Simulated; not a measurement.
# PtIr, LDA: a self-consistent calculation at fixed positions

Program: an electronic-structure code (development build), plane waves with its own PAW datasets. The cell is a known structure type with other elements put in, at an estimated volume. It was generated, and needn't be a real material.

## Input

Lengths are in Å, energies in eV and positions fractional. Keys for the starting density, mixing and convergence are left out.

```yaml
crystal:
  lattice:
    - [0.0, 2.28261217, 2.28261217]
    - [2.28261217, 0.0, 2.28261217]
    - [2.28261217, 2.28261217, 0.0]
  atoms:
    - { symbol: Pt, position: [0.0, 0.0, 0.0] }
    - { symbol: Ir, position: [0.5, 0.5, 0.5] }
kpoints:
  mp_grid: { grid: [7, 7, 7], shift: [0.0, 0.0, 0.0] }
magnetization:
  spin_polarized: false
scf:
  occupations: { method: fermi_dirac }
  lower_state_search: "off"
hamiltonian:
  pseudopotentials: { kind: paw }
  xc: lda
basis:
  ecutwfc: 420
```

## Result

- Free energy: -23902.4120 eV per cell, -11951.2060 eV per atom (its zero depends on the PAW datasets)
- Energy extrapolated to zero smearing: -23902.3775 eV per cell
- Valence electrons: 35
- k-points at the start of the run: 20
- Spin: not polarised

Electrons near each atom are the smooth valence density's integral over a sphere (radii in Å: Pt 1.40, Ir 1.40). The spheres may overlap, only waves up to 11 Å⁻¹ are summed, and the values aren't ionic charges.

| Atom | Electrons |
|---|---|
| Pt 1 | 18.69 |
| Ir 2 | 17.62 |

Long-wave Fourier components of the smooth valence density, as its integral over the cell times exp(-iG·r), in electrons:

| h k l | d, Å | Re | Im |
|---|---|---|---|
| 0 0 1 | 2.636 | 0.80 | 0.00 |
| 0 1 0 | 2.636 | 0.80 | 0.00 |
| 1 0 0 | 2.636 | 0.80 | 0.00 |
| 1 1 1 | 2.636 | 0.80 | 0.00 |
| 0 1 1 | 2.283 | 15.0 | 0.00 |
| 1 0 1 | 2.283 | 15.0 | 0.00 |
| 1 1 0 | 2.283 | 15.0 | 0.00 |
| 1 2 1 | 1.614 | 7.62 | 0.00 |
| 2 1 1 | 1.614 | 7.62 | 0.00 |
| 0 1 -1 | 1.614 | 7.62 | 0.00 |
| 1 0 -1 | 1.614 | 7.62 | 0.00 |
| 1 1 2 | 1.614 | 7.62 | 0.00 |
| 1 -1 0 | 1.614 | 7.62 | 0.00 |
| 0 1 2 | 1.377 | 0.38 | 0.00 |

This state isn't known to be the ground state.
